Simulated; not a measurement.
# K16O4Br8, a composed functional: a self-consistent calculation at fixed positions

Program: an electronic-structure code (development build), plane waves with its own PAW datasets. The cell is strained, with displaced atoms. It was generated, and needn't be a real material.

## Input

Lengths are in Å, energies in eV and positions fractional. Keys for the starting density, mixing and convergence are left out.

```yaml
crystal:
  lattice:
    - [2.431598, 2.390879, 7.865399]
    - [10.348841, -0.286995, -0.104429]
    - [4.887425, 10.521899, -0.305896]
  atoms:
    - { symbol: K, position: [0.982969, 0.389845, 0.255641] }
    - { symbol: K, position: [0.938626, 0.882601, 0.246918] }
    - { symbol: K, position: [0.982246, 0.107958, 0.745719] }
    - { symbol: K, position: [0.007229, 0.63285, 0.723184] }
    - { symbol: K, position: [0.999558, 0.257751, 0.029457] }
    - { symbol: K, position: [0.005794, 0.747797, 0.001616] }
    - { symbol: K, position: [0.007159, 0.02155, 0.484763] }
    - { symbol: K, position: [0.987359, 0.496105, 0.516881] }
    - { symbol: K, position: [0.351596, 0.422333, 0.922004] }
    - { symbol: K, position: [0.317922, 0.91798, 0.949401] }
    - { symbol: K, position: [0.290522, 0.220416, 0.406049] }
    - { symbol: K, position: [0.319352, 0.684129, 0.449633] }
    - { symbol: K, position: [0.700683, 0.281757, 0.582148] }
    - { symbol: K, position: [0.675798, 0.764566, 0.59528] }
    - { symbol: K, position: [0.663368, 0.041016, 0.083546] }
    - { symbol: K, position: [0.724551, 0.517422, 0.069758] }
    - { symbol: O, position: [0.991867, 0.992321, 0.004373] }
    - { symbol: O, position: [0.002721, 0.523223, 0.017016] }
    - { symbol: O, position: [0.002841, 0.29017, 0.481717] }
    - { symbol: O, position: [0.972078, 0.751117, 0.531062] }
    - { symbol: Br, position: [0.728168, 0.149176, 0.314054] }
    - { symbol: Br, position: [0.7226, 0.67428, 0.31731] }
    - { symbol: Br, position: [0.703812, 0.414125, 0.784032] }
    - { symbol: Br, position: [0.713272, 0.897231, 0.819154] }
    - { symbol: Br, position: [0.308722, 0.090014, 0.189] }
    - { symbol: Br, position: [0.285005, 0.565894, 0.171234] }
    - { symbol: Br, position: [0.300778, 0.343424, 0.666439] }
    - { symbol: Br, position: [0.285062, 0.855322, 0.659369] }
kpoints:
  mp_grid: { grid: [3, 2, 2], shift: [0.5, 0.5, 0.0] }
magnetization:
  spin_polarized: false
scf:
  occupations: { method: fermi_dirac }
  lower_state_search: "off"
hamiltonian:
  pseudopotentials: { kind: paw }
  xc: { exchange: r2scan, correlation: pbe }
basis:
  ecutwfc: 500
```

## Result

- Free energy: -49327.7056 eV per cell, -1761.7038 eV per atom (its zero depends on the PAW datasets)
- Energy extrapolated to zero smearing: -49327.7055 eV per cell
- Valence electrons: 224
- k-points at the start of the run: 6
- Spin: not polarised

Electrons near each atom are the smooth valence density's integral over a sphere (radii in Å: K 1.40, O 0.95, Br 1.40). The spheres may overlap, only waves up to 11 Å⁻¹ are summed, and the values aren't ionic charges.

| Atom | Electrons |
|---|---|
| K 1 | 7.94 |
| K 2 | 7.92 |
| K 3 | 7.85 |
| K 4 | 8.02 |
| K 5 | 7.86 |
| K 6 | 7.99 |
| K 7 | 7.87 |
| K 8 | 7.97 |
| K 9 | 7.85 |
| K 10 | 7.84 |
| K 11 | 7.92 |
| K 12 | 7.83 |
| K 13 | 7.90 |
| K 14 | 7.91 |
| K 15 | 7.88 |
| K 16 | 7.96 |
| O 17 | 5.60 |
| O 18 | 5.66 |
| O 19 | 5.68 |
| O 20 | 5.65 |
| Br 21 | 6.15 |
| Br 22 | 6.16 |
| Br 23 | 6.18 |
| Br 24 | 6.13 |
| Br 25 | 6.16 |
| Br 26 | 6.12 |
| Br 27 | 6.13 |
| Br 28 | 6.14 |

Long-wave Fourier components of the smooth valence density, as its integral over the cell times exp(-iG·r), in electrons:

| h k l | d, Å | Re | Im |
|---|---|---|---|
| 0 0 1 | 10.248 | -3.08 | -1.92 |
| 0 1 0 | 9.400 | -4.00 | -0.04 |
| 0 1 1 | 8.491 | -2.81 | -0.94 |
| 1 0 0 | 7.946 | 51.1 | 6.81 |
| 1 0 1 | 7.327 | -3.29 | -3.77 |
| 1 1 1 | 7.260 | 0.08 | 13.3 |
| 1 1 0 | 6.572 | -4.73 | 2.71 |
| 0 1 -1 | 5.997 | 10.7 | 4.08 |
| 1 -1 0 | 5.665 | 0.44 | 0.29 |
| 1 0 -1 | 5.582 | -3.34 | 3.60 |
| 1 1 2 | 5.436 | 3.36 | -2.93 |
| 0 1 2 | 5.310 | 0.42 | 8.32 |
| 0 0 2 | 5.124 | 27.4 | -14.8 |
| 1 -1 -1 | 4.973 | -7.25 | -5.16 |

This state isn't known to be the ground state.
